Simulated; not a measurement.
# CoAl7As8, PBE +U: a self-consistent calculation at fixed positions

Program: an electronic-structure code (development build), plane waves with its own PAW datasets. The cell is a crystal's, with a point defect. It was generated, and needn't be a real material.

## Input

Lengths are in Å, energies in eV and positions fractional. Keys for the starting density, mixing and convergence are left out.

```yaml
crystal:
  lattice:
    - [0.0, 5.65629966, 5.65629966]
    - [5.65629966, 0.0, 5.65629966]
    - [5.65629966, 5.65629966, 0.0]
  atoms:
    - { symbol: Co, position: [0.0, 0.0, 0.0], spin: -0.21 }
    - { symbol: Al, position: [0.0, 0.0, 0.5] }
    - { symbol: Al, position: [0.0, 0.5, 0.0] }
    - { symbol: Al, position: [0.0, 0.5, 0.5] }
    - { symbol: Al, position: [0.5, 0.0, 0.0] }
    - { symbol: Al, position: [0.5, 0.0, 0.5] }
    - { symbol: Al, position: [0.5, 0.5, 0.0] }
    - { symbol: Al, position: [0.5, 0.5, 0.5] }
    - { symbol: As, position: [0.125, 0.125, 0.125] }
    - { symbol: As, position: [0.125, 0.125, 0.625] }
    - { symbol: As, position: [0.125, 0.625, 0.125] }
    - { symbol: As, position: [0.125, 0.625, 0.625] }
    - { symbol: As, position: [0.625, 0.125, 0.125] }
    - { symbol: As, position: [0.625, 0.125, 0.625] }
    - { symbol: As, position: [0.625, 0.625, 0.125] }
    - { symbol: As, position: [0.625, 0.625, 0.625] }
kpoints:
  mp_grid: { grid: [3, 3, 3], shift: [0.0, 0.0, 0.0] }
magnetization:
  spin_polarized: true
scf:
  occupations: { method: fermi_dirac, width: 0.0792 }
  lower_state_search: "off"
hamiltonian:
  pseudopotentials: { kind: paw }
  xc: pbe
  hubbard:
    projectors: all-electron-ortho-atomic
    sites: [{ species: Co, l: d, u_eff: 4.98 }]
basis:
  ecutwfc: 420
total_charge: -1
```

## Result

- Free energy: -47734.4447 eV per cell, -2983.4028 eV per atom (its zero depends on the PAW datasets)
- Valence electrons: 159
- Spin: collinear
- Total spin moment of the cell: about -3.0 μB

Electrons near each atom are the smooth valence density's integral over a sphere (radii in Å: Co 1.39, Al 1.40, As 1.40). The spheres may overlap, only waves up to 11 Å⁻¹ are summed, and the values aren't ionic charges. The spin moments are the program's own, from other spheres that don't overlap.

| Atom | Electrons | Spin moment, μB |
|---|---|---|
| Co 1 | 16.34 | -2.46 |
| Al 2 | 2.25 | -0.01 |
| Al 3 | 2.25 | -0.01 |
| Al 4 | 2.25 | -0.01 |
| Al 5 | 2.25 | -0.01 |
| Al 6 | 2.25 | -0.01 |
| Al 7 | 2.25 | -0.01 |
| Al 8 | 2.25 | 0.00 |
| As 9 | 14.34 | -0.02 |
| As 10 | 14.34 | -0.02 |
| As 11 | 14.34 | -0.02 |
| As 12 | 14.34 | 0.00 |
| As 13 | 14.34 | -0.02 |
| As 14 | 14.34 | 0.00 |
| As 15 | 14.34 | 0.00 |
| As 16 | 14.34 | 0.00 |

Eigenvalues of the Hubbard occupation matrices (spin up; spin down):

- Co 1 3d: 0.16 0.16 0.16 0.98 0.98; 0.99 0.99 0.99 0.99 0.99

Long-wave Fourier components of the smooth valence density, as its integral over the cell times exp(-iG·r), in electrons:

| h k l | d, Å | Re | Im |
|---|---|---|---|
| 0 0 1 | 6.531 | 13.7 | -0.10 |
| 0 1 0 | 6.531 | 13.7 | -0.10 |
| 1 0 0 | 6.531 | 13.7 | -0.10 |
| 1 1 1 | 6.531 | 13.7 | 0.10 |
| 0 1 1 | 5.656 | 13.5 | 0.00 |
| 1 0 1 | 5.656 | 13.5 | 0.00 |
| 1 1 0 | 5.656 | 13.5 | 0.00 |
| 0 1 -1 | 4.000 | 13.0 | 0.00 |
| 1 0 -1 | 4.000 | 13.0 | 0.00 |
| 1 1 2 | 4.000 | 13.0 | 0.00 |
| 1 2 1 | 4.000 | 13.0 | 0.00 |
| 1 -1 0 | 4.000 | 13.0 | 0.00 |
| 2 1 1 | 4.000 | 13.0 | 0.00 |
| 0 1 2 | 3.411 | 12.5 | 0.03 |

This state isn't known to be the ground state.
